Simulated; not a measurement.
# Hg2F8Sr2, PBEsol: a self-consistent calculation at fixed positions

Program: an electronic-structure code (development build), plane waves with its own PAW datasets. The cell is a known structure type with other elements put in, at an estimated volume. It was generated, and needn't be a real material.

## Input

Lengths are in Å, energies in eV and positions fractional. Keys for the starting density, mixing and convergence are left out.

```yaml
crystal:
  lattice:
    - [0.0, 6.036424, 0.0]
    - [6.036424, 0.0, 0.0]
    - [3.018212, 3.018212, -5.809779]
  atoms:
    - { symbol: Hg, position: [0.5, 0.0, 0.0] }
    - { symbol: Hg, position: [0.0, 0.5, 0.0] }
    - { symbol: F, position: [0.8043, 0.3043, 0.752] }
    - { symbol: F, position: [0.3043, 0.4437, 0.752] }
    - { symbol: F, position: [0.4437, 0.9437, 0.752] }
    - { symbol: F, position: [0.9437, 0.8043, 0.752] }
    - { symbol: F, position: [0.6957, 0.5563, 0.248] }
    - { symbol: F, position: [0.1957, 0.6957, 0.248] }
    - { symbol: F, position: [0.0563, 0.1957, 0.248] }
    - { symbol: F, position: [0.5563, 0.0563, 0.248] }
    - { symbol: Sr, position: [0.25, 0.25, 0.5] }
    - { symbol: Sr, position: [0.75, 0.75, 0.5] }
kpoints:
  mp_grid: { grid: [4, 4, 3], shift: [0.5, 0.5, 0.0] }
magnetization:
  spin_polarized: false
scf:
  occupations: { method: fermi_dirac }
  lower_state_search: "off"
hamiltonian:
  pseudopotentials: { kind: paw }
  xc: pbesol
basis:
  ecutwfc: 420
```

## Result

- Free energy: -40732.3651 eV per cell, -3394.3638 eV per atom (its zero depends on the PAW datasets)
- Energy extrapolated to zero smearing: -40732.3651 eV per cell
- Valence electrons: 116
- k-points at the start of the run: 16
- Spin: not polarised

Electrons near each atom are the smooth valence density's integral over a sphere (radii in Å: Hg 1.40, F 0.96, Sr 1.40). The spheres may overlap, only waves up to 11 Å⁻¹ are summed, and the values aren't ionic charges.

| Atom | Electrons |
|---|---|
| Hg 1 | 18.63 |
| Hg 2 | 18.63 |
| F 3 | 6.68 |
| F 4 | 6.68 |
| F 5 | 6.68 |
| F 6 | 6.68 |
| F 7 | 6.68 |
| F 8 | 6.68 |
| F 9 | 6.68 |
| F 10 | 6.68 |
| Sr 11 | 7.93 |
| Sr 12 | 7.93 |

Long-wave Fourier components of the smooth valence density, as its integral over the cell times exp(-iG·r), in electrons:

| h k l | d, Å | Re | Im |
|---|---|---|---|
| 0 0 1 | 5.810 | 19.9 | 0.00 |
| 1 1 1 | 4.268 | -27.3 | 0.00 |
| 1 -1 0 | 4.268 | -27.3 | 0.00 |
| 1 1 0 | 3.440 | -38.3 | 0.00 |
| 1 1 2 | 3.440 | -38.3 | 0.00 |
| 1 -1 1 | 3.440 | -38.3 | 0.00 |
| 1 -1 -1 | 3.440 | -38.3 | 0.00 |
| 0 2 1 | 3.018 | 6.07 | 0.00 |
| 2 0 1 | 3.018 | 6.07 | 0.00 |
| 0 0 2 | 2.905 | -9.99 | 0.00 |
| 0 2 0 | 2.678 | 14.1 | 0.00 |
| 0 2 2 | 2.678 | 14.1 | 0.00 |
| 2 0 0 | 2.678 | 14.1 | 0.00 |
| 2 0 2 | 2.678 | 14.1 | 0.00 |

This state isn't known to be the ground state.
